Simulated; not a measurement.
# Al2O4H4Ga4YLi, r2SCAN: a self-consistent calculation at fixed positions

Program: an electronic-structure code (development build), plane waves with its own PAW datasets. The cell is a stack of two films. It was generated, and needn't be a real material.

## Input

Lengths are in Å, energies in eV and positions fractional. Keys for the starting density, mixing and convergence are left out.

```yaml
crystal:
  lattice:
    - [4.123191, -0.002699, 0.000848]
    - [0.004425, -6.765509, 0.000479]
    - [0.001549, -0.000533, 7.534498]
  atoms:
    - { symbol: Al, position: [0.511041, 0.2438, 0.063145] }
    - { symbol: Al, position: [0.037778, 0.040589, 0.283049] }
    - { symbol: O, position: [0.518301, 0.103936, 0.251024] }
    - { symbol: O, position: [0.998761, 0.188213, 0.07139] }
    - { symbol: O, position: [0.519951, 0.487123, 0.183192] }
    - { symbol: O, position: [0.999603, 0.797653, 0.135581] }
    - { symbol: H, position: [0.390439, 0.608339, 0.181307] }
    - { symbol: H, position: [0.877909, 0.677249, 0.152397] }
    - { symbol: H, position: [0.16, 0.680574, 0.161215] }
    - { symbol: H, position: [0.676006, 0.605241, 0.171988] }
    - { symbol: Ga, position: [0.867093, 0.03602, 0.705519] }
    - { symbol: Ga, position: [0.898339, 0.577792, 0.708539] }
    - { symbol: Ga, position: [0.384739, 0.11336, 0.896636] }
    - { symbol: Ga, position: [0.387384, 0.488308, 0.887796] }
    - { symbol: "Y", position: [0.384137, 0.802166, 0.506186] }
    - { symbol: Li, position: [0.365682, 0.307345, 0.517491] }
kpoints:
  mp_grid: { grid: [5, 3, 3], shift: [0.5, 0.5, 0.0] }
magnetization:
  spin_polarized: false
scf:
  occupations: { method: fermi_dirac }
  lower_state_search: "off"
hamiltonian:
  pseudopotentials: { kind: paw }
  xc: r2scan
basis:
  ecutwfc: 500
```

## Result

- Free energy: -22632.8677 eV per cell, -1414.5542 eV per atom (its zero depends on the PAW datasets)
- Energy extrapolated to zero smearing: -22632.7896 eV per cell
- Valence electrons: 100
- k-points at the start of the run: 23
- Spin: not polarised

Electrons near each atom are the smooth valence density's integral over a sphere (radii in Å: Al 1.40, O 0.95, H 0.66, Ga 1.40, Y 1.40, Li 1.40). The spheres may overlap, only waves up to 11 Å⁻¹ are summed, and the values aren't ionic charges.

| Atom | Electrons |
|---|---|
| Al 1 | 5.63 |
| Al 2 | 2.65 |
| O 3 | 5.82 |
| O 4 | 5.76 |
| O 5 | 6.04 |
| O 6 | 5.97 |
| H 7 | 1.14 |
| H 8 | 1.17 |
| H 9 | 0.97 |
| H 10 | 1.01 |
| Ga 11 | 11.95 |
| Ga 12 | 12.03 |
| Ga 13 | 12.71 |
| Ga 14 | 12.33 |
| Y 15 | 8.90 |
| Li 16 | 2.50 |

Long-wave Fourier components of the smooth valence density, as its integral over the cell times exp(-iG·r), in electrons:

| h k l | d, Å | Re | Im |
|---|---|---|---|
| 0 0 1 | 7.535 | 14.9 | 15.5 |
| 0 1 0 | 6.766 | 3.15 | -3.41 |
| 0 1 1 | 5.034 | -3.35 | -16.9 |
| 0 1 -1 | 5.034 | -5.56 | -11.4 |
| 1 0 0 | 4.123 | -6.90 | -4.77 |
| 0 0 2 | 3.767 | -11.5 | -6.49 |
| 1 0 1 | 3.618 | -8.35 | -0.25 |
| 1 0 -1 | 3.616 | -1.70 | -15.0 |
| 1 1 0 | 3.523 | 2.36 | 11.1 |
| 1 -1 0 | 3.519 | 8.29 | -6.81 |
| 0 2 0 | 3.383 | 17.0 | -22.7 |
| 0 1 2 | 3.292 | 11.4 | -2.59 |
| 0 1 -2 | 3.291 | -8.10 | -0.51 |
| 1 1 1 | 3.192 | -2.74 | 0.73 |

This state isn't known to be the ground state.
